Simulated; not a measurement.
# CoBr2O2H4, PBE: a self-consistent calculation at fixed positions

Program: an electronic-structure code (development build), plane waves with its own PAW datasets. The cell is a known structure type with other elements put in, then strained and with its atoms displaced. It was generated, and needn't be a real material.

## Input

Lengths are in Å, energies in eV and positions fractional. Keys for the starting density, mixing and convergence are left out.

```yaml
crystal:
  lattice:
    - [3.786878, 4.563205, -0.000656]
    - [3.827237, -4.597433, 0.029024]
    - [0.484078, 0.0101, -3.711068]
  atoms:
    - { symbol: Co, position: [0.005677, 0.996539, 0.999979] }
    - { symbol: Br, position: [0.233465, 0.230212, 0.440273] }
    - { symbol: Br, position: [0.740471, 0.759634, 0.551356] }
    - { symbol: O, position: [0.2238, 0.759715, 0.009439] }
    - { symbol: O, position: [0.732787, 0.230137, 0.006203] }
    - { symbol: H, position: [0.396475, 0.788066, 0.873401] }
    - { symbol: H, position: [0.213531, 0.599643, 0.157233] }
    - { symbol: H, position: [0.587885, 0.21037, 0.140092] }
    - { symbol: H, position: [0.783073, 0.391449, 0.852565] }
kpoints:
  mp_grid: { grid: [3, 3, 5], shift: [0.5, 0.5, 0.5] }
magnetization:
  spin_polarized: false
scf:
  occupations: { method: fermi_dirac }
  lower_state_search: "off"
hamiltonian:
  pseudopotentials: { kind: paw }
  xc: pbe
basis:
  ecutwfc: 420
```

## Result

- Free energy: -11891.2308 eV per cell, -1321.2479 eV per atom (its zero depends on the PAW datasets)
- Energy extrapolated to zero smearing: -11891.1355 eV per cell
- Valence electrons: 47
- k-points at the start of the run: 23
- Spin: not polarised

Electrons near each atom are the smooth valence density's integral over a sphere (radii in Å: Co 1.39, Br 1.40, O 0.95, H 0.66). The spheres may overlap, only waves up to 11 Å⁻¹ are summed, and the values aren't ionic charges.

| Atom | Electrons |
|---|---|
| Co 1 | 16.17 |
| Br 2 | 6.08 |
| Br 3 | 6.05 |
| O 4 | 5.83 |
| O 5 | 5.92 |
| H 6 | 0.79 |
| H 7 | 0.83 |
| H 8 | 1.12 |
| H 9 | 0.82 |

Long-wave Fourier components of the smooth valence density, as its integral over the cell times exp(-iG·r), in electrons:

| h k l | d, Å | Re | Im |
|---|---|---|---|
| 0 1 0 | 5.856 | 16.7 | 0.36 |
| 1 0 0 | 5.800 | 15.0 | -0.49 |
| 1 -1 0 | 4.580 | 11.4 | -1.51 |
| 1 1 0 | 3.777 | 16.8 | 0.64 |
| 0 0 1 | 3.713 | 17.7 | -0.74 |
| 1 0 1 | 3.280 | 9.92 | -0.69 |
| 0 1 1 | 3.277 | 10.6 | 0.09 |
| 0 1 -1 | 3.011 | 14.7 | 0.28 |
| 1 0 -1 | 2.993 | 14.6 | -0.29 |
| 0 2 0 | 2.928 | -2.32 | -0.39 |
| 2 0 0 | 2.900 | -2.02 | -4.15 |
| 1 -1 1 | 2.893 | -2.37 | -1.58 |
| 1 -1 -1 | 2.875 | -2.00 | -2.16 |
| 1 -2 0 | 2.840 | 12.5 | -1.12 |

This state isn't known to be the ground state.
